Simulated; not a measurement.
# As4Ru8, r2SCAN with spin-orbit coupling: a self-consistent calculation at fixed positions

Program: an electronic-structure code (development build), plane waves with its own PAW datasets. The cell is a known structure type with other elements put in, at an estimated volume. It was generated, and needn't be a real material.

## Input

Lengths are in Å, energies in eV and positions fractional. Keys for the starting density, mixing and convergence are left out.

```yaml
crystal:
  lattice:
    - [7.075817, 0.0, 0.0]
    - [0.0, 6.055898, 0.0]
    - [0.0, 0.0, 3.959625]
  atoms:
    - { symbol: As, position: [0.1135, 0.2455, 0.25] }
    - { symbol: As, position: [0.8865, 0.7545, 0.75] }
    - { symbol: As, position: [0.6135, 0.2545, 0.75] }
    - { symbol: As, position: [0.3865, 0.7455, 0.25] }
    - { symbol: Ru, position: [0.0736, 0.8585, 0.25] }
    - { symbol: Ru, position: [0.9264, 0.1415, 0.75] }
    - { symbol: Ru, position: [0.5736, 0.6415, 0.75] }
    - { symbol: Ru, position: [0.4264, 0.3585, 0.25] }
    - { symbol: Ru, position: [0.8414, 0.478, 0.25] }
    - { symbol: Ru, position: [0.1586, 0.522, 0.75] }
    - { symbol: Ru, position: [0.3414, 0.022, 0.75] }
    - { symbol: Ru, position: [0.6586, 0.978, 0.25] }
kpoints:
  mp_grid: { grid: [3, 3, 5], shift: [0.5, 0.0, 0.5] }
magnetization:
  noncollinear: true
  spin_orbit: true
scf:
  occupations: { method: fermi_dirac }
hamiltonian:
  pseudopotentials: { kind: paw_fr }
  xc: r2scan
basis:
  ecutwfc: 500
```

## Result

- Free energy: -66520.5589 eV per cell, -5543.3799 eV per atom (its zero depends on the PAW datasets)
- Energy extrapolated to zero smearing: -66520.3398 eV per cell
- Valence electrons: 188
- k-points at the start of the run: 12
- Spin: spinor wavefunctions, with every site's spin moment under 0.01 μB

Electrons near each atom are the smooth valence density's integral over a sphere (radii in Å: As 1.40, Ru 1.40). The spheres may overlap, only waves up to 11 Å⁻¹ are summed, and the values aren't ionic charges.

| Atom | Electrons |
|---|---|
| As 1 | 14.94 |
| As 2 | 14.94 |
| As 3 | 14.94 |
| As 4 | 14.94 |
| Ru 5 | 15.59 |
| Ru 6 | 15.59 |
| Ru 7 | 15.59 |
| Ru 8 | 15.59 |
| Ru 9 | 15.21 |
| Ru 10 | 15.21 |
| Ru 11 | 15.21 |
| Ru 12 | 15.21 |

Long-wave Fourier components of the smooth valence density, as the integral over the cell of the density times exp(-iG·r), in electrons:

| h k l | d, Å | Re | Im |
|---|---|---|---|
| 1 1 0 | 4.601 | 2.37 | 0.00 |
| 1 -1 0 | 4.601 | 2.37 | 0.00 |
| 2 0 0 | 3.538 | 15.0 | 0.00 |
| 1 0 1 | 3.455 | -11.6 | 0.00 |
| 1 0 -1 | 3.455 | 11.6 | 0.00 |
| 2 1 0 | 3.055 | -10.7 | 0.00 |
| 2 -1 0 | 3.055 | 10.7 | 0.00 |
| 0 2 0 | 3.028 | -10.7 | 0.00 |
| 1 1 1 | 3.001 | -6.39 | 0.00 |
| 1 1 -1 | 3.001 | 6.39 | 0.00 |
| 1 -1 1 | 3.001 | 6.39 | 0.00 |
| 1 -1 -1 | 3.001 | -6.39 | 0.00 |
| 1 2 0 | 2.784 | 6.14 | 0.00 |
| 1 -2 0 | 2.784 | -6.14 | 0.00 |

A later search on this cell and these settings reached a state 6.2 meV per atom lower, so the state above isn't the ground state.
